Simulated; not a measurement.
# Co2O6La2, PBE: a self-consistent calculation at fixed positions

Program: an electronic-structure code (development build), plane waves with its own PAW datasets. The cell is a known structure type with other elements put in, at an estimated volume. It was generated, and needn't be a real material.

## Input

Lengths are in Å, energies in eV and positions fractional. Keys for the starting density, mixing and convergence are left out.

```yaml
crystal:
  lattice:
    - [3.8309297, 0.0, 0.0]
    - [0.0, 3.8309297, 0.0]
    - [0.0, 0.0, 7.66185939]
  atoms:
    - { symbol: Co, position: [0.0, 0.0, 0.0], spin: 3.0 }
    - { symbol: Co, position: [0.0, 0.0, 0.5], spin: 3.0 }
    - { symbol: O, position: [0.5, 0.0, 0.0] }
    - { symbol: O, position: [0.5, 0.0, 0.5] }
    - { symbol: O, position: [0.0, 0.5, 0.0] }
    - { symbol: O, position: [0.0, 0.5, 0.5] }
    - { symbol: O, position: [0.0, 0.0, 0.25] }
    - { symbol: O, position: [0.0, 0.0, 0.75] }
    - { symbol: La, position: [0.5, 0.5, 0.25] }
    - { symbol: La, position: [0.5, 0.5, 0.75] }
kpoints:
  mp_grid: { grid: [5, 5, 3], shift: [0.0, 0.0, 0.5] }
magnetization:
  spin_polarized: true
scf:
  occupations: { method: fermi_dirac }
hamiltonian:
  pseudopotentials: { kind: paw }
  xc: pbe
basis:
  ecutwfc: 420
```

## Result

- Free energy: -26164.2514 eV per cell, -2616.4251 eV per atom (its zero depends on the PAW datasets)
- Energy extrapolated to zero smearing: -26164.1334 eV per cell
- Valence electrons: 92
- k-points at the start of the run: 12
- Spin: collinear
- Total spin moment of the cell: about 2.6 μB

Electrons near each atom are the smooth valence density's integral over a sphere (radii in Å: Co 1.39, O 0.95, La 1.40). The spheres may overlap, only waves up to 11 Å⁻¹ are summed, and the values aren't ionic charges. The spin moments are the program's own, from other spheres that don't overlap.

| Atom | Electrons | Spin moment, μB |
|---|---|---|
| Co 1 | 17.80 | 1.14 |
| Co 2 | 17.80 | 1.14 |
| O 3 | 5.69 | 0.02 |
| O 4 | 5.69 | 0.02 |
| O 5 | 5.69 | 0.02 |
| O 6 | 5.69 | 0.02 |
| O 7 | 5.69 | 0.03 |
| O 8 | 5.69 | 0.03 |
| La 9 | 8.15 | 0.00 |
| La 10 | 8.15 | 0.00 |

Long-wave Fourier components of the smooth valence density, as its integral over the cell times exp(-iG·r), in electrons:

| h k l | d, Å | Re | Im |
|---|---|---|---|
| 0 1 0 | 3.831 | 26.4 | 0.00 |
| 1 0 0 | 3.831 | 26.4 | 0.00 |
| 0 0 2 | 3.831 | 26.4 | 0.00 |
| 1 1 0 | 2.709 | 21.8 | 0.00 |
| 1 -1 0 | 2.709 | 21.8 | 0.00 |
| 0 1 2 | 2.709 | 21.8 | 0.00 |
| 0 1 -2 | 2.709 | 21.8 | 0.00 |
| 1 0 2 | 2.709 | 21.8 | 0.00 |
| 1 0 -2 | 2.709 | 21.8 | 0.00 |
| 1 1 2 | 2.212 | -3.98 | 0.00 |
| 1 1 -2 | 2.212 | -3.98 | 0.00 |
| 1 -1 2 | 2.212 | -3.98 | 0.00 |
| 1 -1 -2 | 2.212 | -3.98 | 0.00 |
| 0 2 0 | 1.915 | 37.6 | 0.00 |

This state isn't known to be the ground state.
